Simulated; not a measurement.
# Sm2As4Cu2, a composed functional: a self-consistent calculation at fixed positions

Program: an electronic-structure code (development build), plane waves with its own PAW datasets. The cell is a known structure type with other elements put in, then strained and with its atoms displaced. It was generated, and needn't be a real material.

## Input

Lengths are in Å, energies in eV and positions fractional. Keys for the starting density, mixing and convergence are left out.

```yaml
crystal:
  lattice:
    - [0.021501, 3.825429, 0.070261]
    - [4.047736, 0.021501, -0.00148]
    - [2.038364, 1.745654, -10.273263]
  atoms:
    - { symbol: Sm, position: [0.103632, 0.160945, 0.760288] }
    - { symbol: Sm, position: [0.896863, 0.890559, 0.222928] }
    - { symbol: As, position: [0.399245, 0.384123, 0.309648] }
    - { symbol: As, position: [0.681404, 0.632643, 0.679485] }
    - { symbol: Cu, position: [0.765427, 0.21408, 0.487811] }
    - { symbol: Cu, position: [0.234503, 0.790542, 0.501462] }
    - { symbol: As, position: [0.49686, 0.944446, 0.987157] }
    - { symbol: As, position: [0.969693, 0.514672, 0.0093] }
kpoints:
  mp_grid: { grid: [5, 5, 2], shift: [0.5, 0.0, 0.5] }
magnetization:
  spin_polarized: false
scf:
  occupations: { method: fermi_dirac, width: 0.0526 }
  lower_state_search: standard
hamiltonian:
  pseudopotentials: { kind: paw }
  xc: { exchange: r2scan, correlation: pbesol }
basis:
  ecutwfc: 500
```

## Result

- Free energy: -49286.6835 eV per cell, -6160.8354 eV per atom (its zero depends on the PAW datasets)
- Energy extrapolated to zero smearing: -49286.6347 eV per cell
- Valence electrons: 130
- k-points at the start of the run: 25
- Spin: not polarised

Electrons near each atom are the smooth valence density's integral over a sphere (radii in Å: Sm 1.40, As 1.40, Cu 1.40). The spheres may overlap, only waves up to 11 Å⁻¹ are summed, and the values aren't ionic charges.

| Atom | Electrons |
|---|---|
| Sm 1 | 13.79 |
| Sm 2 | 13.76 |
| As 3 | 14.22 |
| As 4 | 14.28 |
| Cu 5 | 18.42 |
| Cu 6 | 18.39 |
| As 7 | 14.15 |
| As 8 | 14.11 |

Long-wave Fourier components of the smooth valence density, as its integral over the cell times exp(-iG·r), in electrons:

| h k l | d, Å | Re | Im |
|---|---|---|---|
| 0 0 1 | 10.303 | -16.2 | -1.14 |
| 0 0 2 | 5.151 | 17.7 | -0.91 |
| 0 1 1 | 3.972 | -0.79 | 4.66 |
| 0 1 0 | 3.971 | 4.40 | 3.52 |
| 1 0 0 | 3.784 | 5.44 | 5.60 |
| 1 0 1 | 3.736 | 2.30 | 3.32 |
| 0 1 2 | 3.489 | 21.7 | 9.06 |
| 0 1 -1 | 3.486 | 1.10 | 4.61 |
| 0 0 3 | 3.434 | 4.71 | -1.33 |
| 1 0 -1 | 3.393 | 5.75 | -1.97 |
| 1 0 2 | 3.291 | 9.65 | -6.36 |
| 0 1 3 | 2.889 | -35.7 | 6.75 |
| 0 1 -2 | 2.886 | -9.36 | 4.86 |
| 1 0 -2 | 2.854 | -12.6 | 6.43 |

This state isn't known to be the ground state.
